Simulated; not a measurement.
# CuCd2Sb2F8, r2SCAN: a self-consistent calculation at fixed positions

Program: an electronic-structure code (development build), plane waves with its own PAW datasets. The cell is a known structure type with other elements put in, then strained and with its atoms displaced. It was generated, and needn't be a real material.

## Input

Lengths are in Å, energies in eV and positions fractional. Keys for the starting density, mixing and convergence are left out.

```yaml
crystal:
  lattice:
    - [5.314047, 0.10738, 0.032871]
    - [2.238679, 5.802827, 0.010286]
    - [0.560717, 1.966116, 7.223994]
  atoms:
    - { symbol: Cu, position: [0.000995, 0.994365, 0.000915] }
    - { symbol: Cd, position: [0.295466, 0.276125, 0.311648] }
    - { symbol: Cd, position: [0.703787, 0.722266, 0.686914] }
    - { symbol: Sb, position: [0.375887, 0.317082, 0.790212] }
    - { symbol: Sb, position: [0.631134, 0.679849, 0.214442] }
    - { symbol: F, position: [0.791833, 0.395802, 0.324813] }
    - { symbol: F, position: [0.201559, 0.609512, 0.683816] }
    - { symbol: F, position: [0.31361, 0.688707, 0.166704] }
    - { symbol: F, position: [0.693385, 0.301268, 0.843822] }
    - { symbol: F, position: [0.219483, 0.222185, 0.00085] }
    - { symbol: F, position: [0.779832, 0.772, 0.003623] }
    - { symbol: F, position: [0.394017, 0.13065, 0.658251] }
    - { symbol: F, position: [0.615915, 0.858012, 0.350826] }
kpoints:
  mp_grid: { grid: [4, 3, 3], shift: [0.0, 0.5, 0.5] }
magnetization:
  spin_polarized: false
scf:
  occupations: { method: methfessel_paxton, width: 0.0444 }
  lower_state_search: "off"
hamiltonian:
  pseudopotentials: { kind: paw }
  xc: r2scan
basis:
  ecutwfc: 500
```

## Result

- Free energy: -42626.6047 eV per cell, -3278.9696 eV per atom (its zero depends on the PAW datasets)
- Energy extrapolated to zero smearing: -42626.6044 eV per cell
- Valence electrons: 145
- k-points at the start of the run: 19
- Spin: not polarised

Electrons near each atom are the smooth valence density's integral over a sphere (radii in Å: Cu 1.40, Cd 1.40, Sb 1.40, F 0.96). The spheres may overlap, only waves up to 11 Å⁻¹ are summed, and the values aren't ionic charges.

| Atom | Electrons |
|---|---|
| Cu 1 | 18.29 |
| Cd 2 | 18.70 |
| Cd 3 | 18.70 |
| Sb 4 | 15.78 |
| Sb 5 | 16.10 |
| F 6 | 6.97 |
| F 7 | 6.92 |
| F 8 | 6.90 |
| F 9 | 6.91 |
| F 10 | 6.87 |
| F 11 | 6.89 |
| F 12 | 6.94 |
| F 13 | 6.95 |

Long-wave Fourier components of the smooth valence density, as its integral over the cell times exp(-iG·r), in electrons:

| h k l | d, Å | Re | Im |
|---|---|---|---|
| 0 0 1 | 7.222 | 17.2 | -0.30 |
| 0 1 0 | 5.558 | -3.02 | 0.85 |
| 0 1 1 | 5.092 | 16.8 | 0.27 |
| 1 0 0 | 4.918 | -17.4 | 0.69 |
| 1 1 0 | 4.633 | -28.3 | 0.21 |
| 1 1 1 | 4.308 | 6.75 | 1.21 |
| 1 0 -1 | 4.103 | 25.7 | -0.38 |
| 1 0 1 | 4.029 | 14.1 | -0.89 |
| 0 1 -1 | 3.936 | 14.9 | -1.14 |
| 0 0 2 | 3.611 | -28.4 | 0.78 |
| 1 1 -1 | 3.588 | 41.2 | 0.95 |
| 0 1 2 | 3.469 | 68.8 | -0.59 |
| 1 1 2 | 3.170 | 17.3 | 0.30 |
| 1 -1 0 | 3.149 | 53.2 | -1.31 |

This state isn't known to be the ground state.
